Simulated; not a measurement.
# NaCoZr2F11, LDA: a self-consistent calculation at fixed positions

Program: an electronic-structure code (development build), plane waves with its own PAW datasets. The cell is strained, with displaced atoms. It was generated, and needn't be a real material.

## Input

Lengths are in Å, energies in eV and positions fractional. Keys for the starting density, mixing and convergence are left out.

```yaml
crystal:
  lattice:
    - [4.40739, 3.373666, -0.064844]
    - [4.471819, -3.460569, -0.065955]
    - [3.458482, -0.034017, -6.967968]
  atoms:
    - { symbol: Na, position: [0.991785, 0.995615, 0.994523] }
    - { symbol: Co, position: [0.998051, 0.991718, 0.490691] }
    - { symbol: Zr, position: [0.527671, 0.490504, 0.77423] }
    - { symbol: Zr, position: [0.497121, 0.503537, 0.213858] }
    - { symbol: F, position: [0.505251, 0.491709, 0.512393] }
    - { symbol: F, position: [0.314323, 0.658408, 0.00742] }
    - { symbol: F, position: [0.668094, 0.32251, 0.00298] }
    - { symbol: F, position: [0.221274, 0.259711, 0.347004] }
    - { symbol: F, position: [0.749859, 0.776294, 0.660797] }
    - { symbol: F, position: [0.270599, 0.267029, 0.884438] }
    - { symbol: F, position: [0.756902, 0.738186, 0.100431] }
    - { symbol: F, position: [0.225032, 0.832382, 0.68564] }
    - { symbol: F, position: [0.200615, 0.771997, 0.312787] }
    - { symbol: F, position: [0.792496, 0.192925, 0.313252] }
    - { symbol: F, position: [0.823479, 0.21647, 0.681209] }
kpoints:
  mp_grid: { grid: [4, 4, 3], shift: [0.5, 0.0, 0.5] }
magnetization:
  spin_polarized: false
scf:
  occupations: { method: fermi_dirac, width: 0.068 }
  lower_state_search: "off"
hamiltonian:
  pseudopotentials: { kind: paw }
  xc: lda
basis:
  ecutwfc: 420
```

## Result

- Free energy: -23430.6624 eV per cell, -1562.0442 eV per atom (its zero depends on the PAW datasets)
- Energy extrapolated to zero smearing: -23430.5974 eV per cell
- Valence electrons: 127
- k-points at the start of the run: 24
- Spin: not polarised

Electrons near each atom are the smooth valence density's integral over a sphere (radii in Å: Na 1.40, Co 1.39, Zr 1.40, F 0.96). The spheres may overlap, only waves up to 11 Å⁻¹ are summed, and the values aren't ionic charges.

| Atom | Electrons |
|---|---|
| Na 1 | 8.61 |
| Co 2 | 16.83 |
| Zr 3 | 10.49 |
| Zr 4 | 10.35 |
| F 5 | 6.70 |
| F 6 | 6.76 |
| F 7 | 6.79 |
| F 8 | 6.71 |
| F 9 | 6.73 |
| F 10 | 6.74 |
| F 11 | 6.73 |
| F 12 | 6.65 |
| F 13 | 6.70 |
| F 14 | 6.68 |
| F 15 | 6.69 |

Long-wave Fourier components of the smooth valence density, as its integral over the cell times exp(-iG·r), in electrons:

| h k l | d, Å | Re | Im |
|---|---|---|---|
| 0 0 1 | 6.916 | -4.75 | 0.20 |
| 0 1 0 | 5.211 | -0.41 | -0.46 |
| 1 0 0 | 5.123 | 1.40 | 1.37 |
| 0 1 1 | 4.940 | -15.2 | 1.74 |
| 1 0 1 | 4.866 | -17.1 | -1.91 |
| 1 1 1 | 4.404 | -6.82 | 1.19 |
| 1 1 0 | 3.947 | 53.6 | 1.57 |
| 0 1 -1 | 3.664 | -12.0 | -0.87 |
| 1 0 -1 | 3.633 | -8.76 | 2.77 |
| 1 1 2 | 3.519 | 7.97 | 3.90 |
| 0 0 2 | 3.458 | 7.07 | -0.51 |
| 1 -1 0 | 3.417 | 36.2 | 0.33 |
| 0 1 2 | 3.392 | 36.6 | 2.87 |
| 1 0 2 | 3.368 | 36.7 | 4.46 |

This state isn't known to be the ground state.
